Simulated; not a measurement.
# SrSb2O6, PBE: a self-consistent calculation at fixed positions

Program: an electronic-structure code (development build), plane waves with its own PAW datasets. The cell is strained, with displaced atoms. It was generated, and needn't be a real material.

## Input

Lengths are in Å, energies in eV and positions fractional. Keys for the starting density, mixing and convergence are left out.

```yaml
crystal:
  lattice:
    - [2.672854, 4.600604, -0.014723]
    - [-2.670438, 4.599209, -0.015245]
    - [0.000531, -0.017609, 5.439249]
  atoms:
    - { symbol: Sr, position: [0.994735, 0.964222, 0.023585] }
    - { symbol: Sb, position: [0.331429, 0.335467, 0.476998] }
    - { symbol: Sb, position: [0.654057, 0.655693, 0.455301] }
    - { symbol: O, position: [0.366881, 0.608834, 0.306564] }
    - { symbol: O, position: [0.976966, 0.393208, 0.308375] }
    - { symbol: O, position: [0.656276, 0.010709, 0.290904] }
    - { symbol: O, position: [0.039445, 0.618093, 0.68081] }
    - { symbol: O, position: [0.588911, 0.387109, 0.689933] }
    - { symbol: O, position: [0.392604, 0.981961, 0.680432] }
kpoints:
  mp_grid: { grid: [4, 4, 4], shift: [0.5, 0.5, 0.5] }
magnetization:
  spin_polarized: false
scf:
  occupations: { method: fermi_dirac }
  lower_state_search: "off"
hamiltonian:
  pseudopotentials: { kind: paw }
  xc: pbe
basis:
  ecutwfc: 420
```

## Result

- Free energy: -19916.6267 eV per cell, -2212.9585 eV per atom (its zero depends on the PAW datasets)
- Energy extrapolated to zero smearing: -19916.6267 eV per cell
- Valence electrons: 76
- k-points at the start of the run: 32
- Spin: not polarised

Electrons near each atom are the smooth valence density's integral over a sphere (radii in Å: Sr 1.40, Sb 1.40, O 0.95). The spheres may overlap, only waves up to 11 Å⁻¹ are summed, and the values aren't ionic charges.

| Atom | Electrons |
|---|---|
| Sr 1 | 8.06 |
| Sb 2 | 14.46 |
| Sb 3 | 14.19 |
| O 4 | 5.98 |
| O 5 | 5.91 |
| O 6 | 5.75 |
| O 7 | 5.74 |
| O 8 | 5.77 |
| O 9 | 5.68 |

Long-wave Fourier components of the smooth valence density, as its integral over the cell times exp(-iG·r), in electrons:

| h k l | d, Å | Re | Im |
|---|---|---|---|
| 0 0 1 | 5.439 | -28.5 | -6.45 |
| 1 0 0 | 4.622 | -9.96 | -0.87 |
| 0 1 0 | 4.619 | -11.2 | 1.63 |
| 1 1 0 | 4.600 | -5.65 | 4.19 |
| 1 0 -1 | 3.527 | 13.0 | 2.14 |
| 0 1 -1 | 3.527 | 17.3 | -0.10 |
| 1 1 -1 | 3.524 | 15.3 | 0.36 |
| 1 0 1 | 3.517 | 20.4 | 1.25 |
| 0 1 1 | 3.515 | 18.1 | 2.81 |
| 1 1 1 | 3.501 | 13.5 | 1.91 |
| 0 0 2 | 2.720 | 0.08 | 3.68 |
| 1 -1 0 | 2.672 | 7.83 | 0.97 |
| 2 1 0 | 2.660 | 8.17 | 1.96 |
| 1 2 0 | 2.659 | 8.13 | 2.99 |

This state isn't known to be the ground state.
